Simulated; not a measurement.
# PbS, a composed functional: a self-consistent calculation at fixed positions

Program: an electronic-structure code (development build), plane waves with its own PAW datasets. The cell is a known structure type with other elements put in, at an estimated volume. It was generated, and needn't be a real material.

## Input

Lengths are in Å, energies in eV and positions fractional. Keys for the starting density, mixing and convergence are left out.

```yaml
crystal:
  lattice:
    - [0.0, 2.948869, 2.948869]
    - [2.948869, 0.0, 2.948869]
    - [2.948869, 2.948869, 0.0]
  atoms:
    - { symbol: Pb, position: [0.0, 0.0, 0.0] }
    - { symbol: S, position: [0.25, 0.25, 0.25] }
kpoints:
  mp_grid: { grid: [5, 5, 5], shift: [0.0, 0.0, 0.0] }
magnetization:
  spin_polarized: false
scf:
  occupations: { method: gaussian, width: 0.0197 }
  lower_state_search: "off"
hamiltonian:
  pseudopotentials: { kind: paw }
  xc: { exchange: { b88: 0.67, rpbe: 0.33 }, correlation: pbe }
basis:
  ecutwfc: 420
```

## Result

- Free energy: -12845.5876 eV per cell, -6422.7938 eV per atom (its zero depends on the PAW datasets)
- Energy extrapolated to zero smearing: -12845.5874 eV per cell
- Valence electrons: 20
- k-points at the start of the run: 10
- Spin: not polarised

Electrons near each atom are the smooth valence density's integral over a sphere (radii in Å: Pb 1.40, S 1.32). The spheres may overlap, only waves up to 11 Å⁻¹ are summed, and the values aren't ionic charges.

| Atom | Electrons |
|---|---|
| Pb 1 | 12.19 |
| S 2 | 5.55 |

Long-wave Fourier components of the smooth valence density, as its integral over the cell times exp(-iG·r), in electrons:

| h k l | d, Å | Re | Im |
|---|---|---|---|
| 0 0 1 | 3.405 | 8.41 | -3.29 |
| 0 1 0 | 3.405 | 8.41 | -3.29 |
| 1 0 0 | 3.405 | 8.41 | -3.29 |
| 1 1 1 | 3.405 | 8.41 | 3.29 |
| 0 1 1 | 2.949 | 4.80 | 0.00 |
| 1 0 1 | 2.949 | 4.80 | 0.00 |
| 1 1 0 | 2.949 | 4.80 | 0.00 |
| 0 1 -1 | 2.085 | 5.60 | 0.00 |
| 1 0 -1 | 2.085 | 5.60 | 0.00 |
| 1 1 2 | 2.085 | 5.60 | 0.00 |
| 1 2 1 | 2.085 | 5.60 | 0.00 |
| 1 -1 0 | 2.085 | 5.60 | 0.00 |
| 2 1 1 | 2.085 | 5.60 | 0.00 |
| 0 1 2 | 1.778 | 3.38 | 0.39 |

This state isn't known to be the ground state.
